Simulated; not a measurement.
# Pb4As2O6Cl4, a composed functional: a self-consistent calculation at fixed positions

Program: an electronic-structure code (development build), plane waves with its own PAW datasets. The cell is disordered. It was generated, and needn't be a real material.

## Input

Lengths are in Å, energies in eV and positions fractional. Keys for the starting density, mixing and convergence are left out.

```yaml
crystal:
  lattice:
    - [6.279089, 0.435494, -1.205484]
    - [-1.638142, 6.843469, -0.776935]
    - [2.19973, 0.919273, 7.129623]
  atoms:
    - { symbol: Pb, position: [0.868728, 0.626336, 0.606327] }
    - { symbol: Pb, position: [0.609469, 0.176499, 0.386619] }
    - { symbol: Pb, position: [0.445942, 0.350911, 0.787376] }
    - { symbol: Pb, position: [0.105956, 0.915261, 0.910782] }
    - { symbol: As, position: [0.643919, 0.971424, 0.832495] }
    - { symbol: As, position: [0.111331, 0.512849, 0.07309] }
    - { symbol: O, position: [0.899955, 0.004993, 0.54076] }
    - { symbol: O, position: [0.790875, 0.255435, 0.045954] }
    - { symbol: O, position: [0.534908, 0.473216, 0.176118] }
    - { symbol: O, position: [0.645725, 0.792879, 0.385654] }
    - { symbol: O, position: [0.294497, 0.913756, 0.557594] }
    - { symbol: O, position: [0.395755, 0.149913, 0.091606] }
    - { symbol: Cl, position: [0.980392, 0.270832, 0.748682] }
    - { symbol: Cl, position: [0.308267, 0.584725, 0.433809] }
    - { symbol: Cl, position: [0.093988, 0.241702, 0.339162] }
    - { symbol: Cl, position: [0.422455, 0.819455, 0.153009] }
kpoints:
  mp_grid: { grid: [3, 3, 3], shift: [0.5, 0.5, 0.5] }
magnetization:
  spin_polarized: false
scf:
  occupations: { method: fermi_dirac }
  lower_state_search: "off"
hamiltonian:
  pseudopotentials: { kind: paw }
  xc: { exchange: r2scan, correlation: pbe }
basis:
  ecutwfc: 500
```

## Result

- Free energy: -65124.3212 eV per cell, -4070.2701 eV per atom (its zero depends on the PAW datasets)
- Energy extrapolated to zero smearing: -65124.1016 eV per cell
- Valence electrons: 150
- k-points at the start of the run: 14
- Spin: not polarised

Electrons near each atom are the smooth valence density's integral over a sphere (radii in Å: Pb 1.40, As 1.40, O 0.95, Cl 1.28). The spheres may overlap, only waves up to 11 Å⁻¹ are summed, and the values aren't ionic charges.

| Atom | Electrons |
|---|---|
| Pb 1 | 11.73 |
| Pb 2 | 11.66 |
| Pb 3 | 11.76 |
| Pb 4 | 11.74 |
| As 5 | 13.46 |
| As 6 | 13.44 |
| O 7 | 5.33 |
| O 8 | 5.34 |
| O 9 | 5.25 |
| O 10 | 5.29 |
| O 11 | 5.31 |
| O 12 | 5.34 |
| Cl 13 | 6.17 |
| Cl 14 | 6.03 |
| Cl 15 | 6.08 |
| Cl 16 | 6.09 |

Long-wave Fourier components of the smooth valence density, as its integral over the cell times exp(-iG·r), in electrons:

| h k l | d, Å | Re | Im |
|---|---|---|---|
| 0 0 1 | 7.461 | 5.59 | 6.81 |
| 0 1 0 | 7.004 | 6.60 | -8.87 |
| 1 0 0 | 6.306 | -6.47 | 1.43 |
| 0 1 -1 | 5.206 | 1.58 | -18.3 |
| 1 0 1 | 5.102 | -6.76 | -4.61 |
| 1 -1 0 | 5.038 | -12.5 | 3.39 |
| 0 1 1 | 5.013 | -5.17 | 4.91 |
| 1 0 -1 | 4.574 | 9.47 | -22.0 |
| 1 -1 1 | 4.418 | 1.01 | 11.1 |
| 1 1 0 | 4.400 | -4.90 | 18.3 |
| 1 -1 -1 | 3.968 | -17.2 | -7.95 |
| 1 1 1 | 3.882 | -4.78 | 3.55 |
| 0 0 2 | 3.731 | 7.51 | 3.81 |
| 1 1 -1 | 3.705 | 7.80 | 7.05 |

This state isn't known to be the ground state.
